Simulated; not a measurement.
# Fe4Yb2, a composed functional: a self-consistent calculation at fixed positions

Program: an electronic-structure code (development build), plane waves with its own PAW datasets. The cell is strained, with displaced atoms. It was generated, and needn't be a real material.

## Input

Lengths are in Å, energies in eV and positions fractional. Keys for the starting density, mixing and convergence are left out.

```yaml
crystal:
  lattice:
    - [-0.046595, 3.527865, 3.530718]
    - [3.592222, 0.044784, 3.439339]
    - [3.662301, 3.506566, -0.025296]
  atoms:
    - { symbol: Fe, position: [0.60883, 0.629989, 0.6121] }
    - { symbol: Fe, position: [0.131842, 0.629509, 0.607121] }
    - { symbol: Fe, position: [0.64386, 0.62703, 0.130002] }
    - { symbol: Fe, position: [0.617786, 0.133018, 0.632938] }
    - { symbol: Yb, position: [0.017073, 0.015587, 0.989361] }
    - { symbol: Yb, position: [0.241539, 0.251501, 0.258607] }
kpoints:
  mp_grid: { grid: [4, 5, 5], shift: [0.0, 0.0, 0.0] }
magnetization:
  spin_polarized: false
scf:
  occupations: { method: tetrahedron }
  lower_state_search: standard
hamiltonian:
  pseudopotentials: { kind: paw }
  xc: { exchange: r2scan, correlation: pbe }
basis:
  ecutwfc: 500
```

## Result

- Free energy: -45543.9961 eV per cell, -7590.6660 eV per atom (its zero depends on the PAW datasets)
- Valence electrons: 112
- k-points at the start of the run: 51
- Spin: not polarised

Electrons near each atom are the smooth valence density's integral over a sphere (radii in Å: Fe 1.40, Yb 1.40). The spheres may overlap, only waves up to 11 Å⁻¹ are summed, and the values aren't ionic charges.

| Atom | Electrons |
|---|---|
| Fe 1 | 15.95 |
| Fe 2 | 15.94 |
| Fe 3 | 15.93 |
| Fe 4 | 15.96 |
| Yb 5 | 22.28 |
| Yb 6 | 22.29 |

Long-wave Fourier components of the smooth valence density, as its integral over the cell times exp(-iG·r), in electrons:

| h k l | d, Å | Re | Im |
|---|---|---|---|
| 1 0 0 | 4.155 | 0.80 | -3.28 |
| 0 0 1 | 4.120 | -2.20 | -0.86 |
| 1 1 1 | 4.085 | -2.59 | 0.88 |
| 0 1 0 | 4.015 | 0.33 | -2.06 |
| 0 1 1 | 3.649 | 3.56 | 0.57 |
| 1 1 0 | 3.496 | -0.17 | -4.32 |
| 1 0 1 | 3.494 | 3.20 | -0.65 |
| 1 0 -1 | 2.567 | 29.3 | 2.71 |
| 1 1 2 | 2.533 | 29.5 | -1.90 |
| 1 -1 0 | 2.515 | 28.9 | 0.23 |
| 2 1 1 | 2.495 | 28.4 | -8.33 |
| 1 2 1 | 2.484 | 28.4 | -5.47 |
| 0 1 -1 | 2.448 | 28.1 | -4.40 |
| 0 1 2 | 2.203 | 24.8 | 28.8 |

This state isn't known to be the ground state.
